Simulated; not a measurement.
# Ge2LuZn2, r2SCAN: a self-consistent calculation at fixed positions

Program: an electronic-structure code (development build), plane waves with its own PAW datasets. The cell is a known structure type with other elements put in, then strained and with its atoms displaced. It was generated, and needn't be a real material.

## Input

Lengths are in Å, energies in eV and positions fractional. Keys for the starting density, mixing and convergence are left out.

```yaml
crystal:
  lattice:
    - [-0.058414, 4.277914, 0.069084]
    - [4.156147, -0.058414, -0.021877]
    - [2.077057, 2.020729, -5.409651]
  atoms:
    - { symbol: Ge, position: [0.370347, 0.351916, 0.238137] }
    - { symbol: Ge, position: [0.588868, 0.593357, 0.795194] }
    - { symbol: Lu, position: [0.96481, 0.974281, 0.017527] }
    - { symbol: Zn, position: [0.759389, 0.277859, 0.483994] }
    - { symbol: Zn, position: [0.245296, 0.759012, 0.50227] }
kpoints:
  mp_grid: { grid: [5, 5, 4], shift: [0.0, 0.5, 0.0] }
magnetization:
  spin_polarized: false
scf:
  occupations: { method: fermi_dirac }
  lower_state_search: "off"
hamiltonian:
  pseudopotentials: { kind: paw }
  xc: r2scan
basis:
  ecutwfc: 500
```

## Result

- Free energy: -30001.7484 eV per cell, -6000.3497 eV per atom (its zero depends on the PAW datasets)
- Energy extrapolated to zero smearing: -30001.7130 eV per cell
- Valence electrons: 77
- k-points at the start of the run: 51
- Spin: not polarised

Electrons near each atom are the smooth valence density's integral over a sphere (radii in Å: Ge 1.40, Lu 1.40, Zn 1.40). The spheres may overlap, only waves up to 11 Å⁻¹ are summed, and the values aren't ionic charges.

| Atom | Electrons |
|---|---|
| Ge 1 | 13.25 |
| Ge 2 | 13.13 |
| Lu 3 | 22.71 |
| Zn 4 | 11.33 |
| Zn 5 | 11.33 |

Long-wave Fourier components of the smooth valence density, as its integral over the cell times exp(-iG·r), in electrons:

| h k l | d, Å | Re | Im |
|---|---|---|---|
| 0 0 1 | 5.431 | 4.82 | -3.75 |
| 1 0 0 | 4.022 | 2.91 | 2.13 |
| 1 0 1 | 3.935 | 2.76 | 1.77 |
| 0 1 1 | 3.893 | 1.67 | -0.20 |
| 0 1 0 | 3.868 | 2.26 | 0.54 |
| 1 -1 0 | 3.021 | 19.7 | -1.55 |
| 1 1 1 | 2.939 | 18.4 | 9.75 |
| 1 0 -1 | 2.808 | 22.8 | 7.57 |
| 0 1 2 | 2.743 | 25.1 | -1.29 |
| 1 0 2 | 2.720 | 24.1 | -0.82 |
| 0 1 -1 | 2.716 | 27.0 | 6.76 |
| 0 0 2 | 2.716 | 14.6 | 1.46 |
| 1 -1 -1 | 2.674 | 35.9 | 3.91 |
| 1 -1 1 | 2.607 | 32.8 | 1.16 |

This state isn't known to be the ground state.
